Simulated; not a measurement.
# O2Br8, r2SCAN: a self-consistent calculation at fixed positions

Program: an electronic-structure code (development build), plane waves with its own PAW datasets. The cell is a known structure type with other elements put in, at an estimated volume. It was generated, and needn't be a real material.

## Input

Lengths are in Å, energies in eV and positions fractional. Keys for the starting density, mixing and convergence are left out.

```yaml
crystal:
  lattice:
    - [-4.228729, 4.228729, 3.810787]
    - [4.228729, -4.228729, 3.810787]
    - [4.228729, 4.228729, -3.810787]
  atoms:
    - { symbol: O, position: [0.0, 0.0, 0.0] }
    - { symbol: O, position: [0.75, 0.25, 0.5] }
    - { symbol: Br, position: [0.2368, 0.9255, 0.3113] }
    - { symbol: Br, position: [0.6755, 0.8642, 0.1887] }
    - { symbol: Br, position: [0.6142, 0.9255, 0.6887] }
    - { symbol: Br, position: [0.6755, 0.4868, 0.8113] }
    - { symbol: Br, position: [0.5132, 0.3245, 0.1887] }
    - { symbol: Br, position: [0.0745, 0.7632, 0.6887] }
    - { symbol: Br, position: [0.1358, 0.3245, 0.8113] }
    - { symbol: Br, position: [0.0745, 0.3858, 0.3113] }
kpoints:
  mp_grid: { grid: [3, 3, 3], shift: [0.0, 0.0, 0.0] }
magnetization:
  spin_polarized: false
scf:
  occupations: { method: fermi_dirac }
  lower_state_search: "off"
hamiltonian:
  pseudopotentials: { kind: paw }
  xc: r2scan
basis:
  ecutwfc: 500
```

## Result

- Free energy: -23464.4984 eV per cell, -2346.4498 eV per atom (its zero depends on the PAW datasets)
- Energy extrapolated to zero smearing: -23464.2722 eV per cell
- Valence electrons: 68
- k-points at the start of the run: 6
- Spin: not polarised

Electrons near each atom are the smooth valence density's integral over a sphere (radii in Å: O 0.95, Br 1.40). The spheres may overlap, only waves up to 11 Å⁻¹ are summed, and the values aren't ionic charges.

| Atom | Electrons |
|---|---|
| O 1 | 5.17 |
| O 2 | 5.17 |
| Br 3 | 5.71 |
| Br 4 | 5.71 |
| Br 5 | 5.71 |
| Br 6 | 5.71 |
| Br 7 | 5.71 |
| Br 8 | 5.71 |
| Br 9 | 5.71 |
| Br 10 | 5.71 |

Long-wave Fourier components of the smooth valence density, as its integral over the cell times exp(-iG·r), in electrons:

| h k l | d, Å | Re | Im |
|---|---|---|---|
| 0 1 0 | 5.662 | 4.79 | -4.79 |
| 0 1 -1 | 5.662 | 4.79 | 4.79 |
| 1 0 0 | 5.662 | 4.79 | 4.79 |
| 1 0 -1 | 5.662 | 4.79 | -4.79 |
| 1 -1 1 | 4.229 | 14.7 | 0.00 |
| 1 -1 -1 | 4.229 | 14.7 | 0.00 |
| 0 1 1 | 3.388 | -0.84 | -0.84 |
| 0 1 -2 | 3.388 | -0.84 | 0.84 |
| 1 0 1 | 3.388 | -0.84 | 0.84 |
| 1 0 -2 | 3.388 | -0.84 | -0.84 |
| 1 -2 0 | 3.388 | -0.84 | 0.84 |
| 1 -2 1 | 3.388 | -0.84 | -0.84 |
| 2 -1 0 | 3.388 | -0.84 | 0.84 |
| 2 -1 -1 | 3.388 | -0.84 | -0.84 |

This state isn't known to be the ground state.
